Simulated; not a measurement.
# Pt3Sb4Fe4, PBE: a self-consistent calculation at fixed positions

Program: an electronic-structure code (development build), plane waves with its own PAW datasets. The cell is a crystal's, with a point defect. It was generated, and needn't be a real material.

## Input

Lengths are in Å, energies in eV and positions fractional. Keys for the starting density, mixing and convergence are left out.

```yaml
crystal:
  lattice:
    - [6.281966, -0.047659, 0.055699]
    - [-0.047659, 6.502261, 0.027602]
    - [0.055699, 0.027602, 6.675873]
  atoms:
    - { symbol: Pt, position: [0.96411, 0.007716, 0.97507] }
    - { symbol: Pt, position: [0.461228, 0.998238, 0.479596] }
    - { symbol: Pt, position: [0.054253, 0.530788, 0.53021] }
    - { symbol: Sb, position: [0.465581, 0.358029, 0.409965] }
    - { symbol: Sb, position: [0.150257, 0.658776, 0.907523] }
    - { symbol: Sb, position: [0.87302, 0.150908, 0.608246] }
    - { symbol: Sb, position: [0.618993, 0.891011, 0.116841] }
    - { symbol: Fe, position: [0.564119, 0.615119, 0.595431] }
    - { symbol: Fe, position: [0.855037, 0.408512, 0.111707] }
    - { symbol: Fe, position: [0.117273, 0.84537, 0.373551] }
    - { symbol: Fe, position: [0.362824, 0.113318, 0.899581] }
kpoints:
  mp_grid: { grid: [3, 3, 3], shift: [0.5, 0.0, 0.5] }
magnetization:
  spin_polarized: false
scf:
  occupations: { method: fermi_dirac }
  lower_state_search: "off"
hamiltonian:
  pseudopotentials: { kind: paw }
  xc: pbe
basis:
  ecutwfc: 420
```

## Result

- Free energy: -81416.6984 eV per cell, -7401.5180 eV per atom (its zero depends on the PAW datasets)
- Energy extrapolated to zero smearing: -81416.1879 eV per cell
- Valence electrons: 178
- k-points at the start of the run: 14
- Spin: not polarised

Electrons near each atom are the smooth valence density's integral over a sphere (radii in Å: Pt 1.40, Sb 1.40, Fe 1.40). The spheres may overlap, only waves up to 11 Å⁻¹ are summed, and the values aren't ionic charges.

| Atom | Electrons |
|---|---|
| Pt 1 | 17.08 |
| Pt 2 | 17.10 |
| Pt 3 | 16.91 |
| Sb 4 | 13.41 |
| Sb 5 | 13.00 |
| Sb 6 | 12.98 |
| Sb 7 | 13.12 |
| Fe 8 | 15.46 |
| Fe 9 | 14.96 |
| Fe 10 | 15.40 |
| Fe 11 | 15.10 |

Long-wave Fourier components of the smooth valence density, as its integral over the cell times exp(-iG·r), in electrons:

| h k l | d, Å | Re | Im |
|---|---|---|---|
| 0 0 1 | 6.675 | -15.9 | 0.09 |
| 0 1 0 | 6.502 | 14.8 | 5.25 |
| 1 0 0 | 6.281 | 6.39 | -4.47 |
| 0 1 1 | 4.678 | 22.6 | -4.58 |
| 0 1 -1 | 4.638 | 15.2 | -1.95 |
| 1 0 1 | 4.614 | 26.9 | 9.07 |
| 1 -1 0 | 4.551 | -22.1 | -9.66 |
| 1 0 -1 | 4.535 | 12.1 | 4.73 |
| 1 1 0 | 4.484 | 1.65 | 1.43 |
| 1 -1 1 | 3.772 | -6.29 | 8.07 |
| 1 1 1 | 3.754 | -4.31 | -0.77 |
| 1 -1 -1 | 3.749 | 14.5 | -5.32 |
| 1 1 -1 | 3.691 | -5.46 | -4.84 |
| 0 0 2 | 3.337 | 54.7 | 1.28 |

This state isn't known to be the ground state.
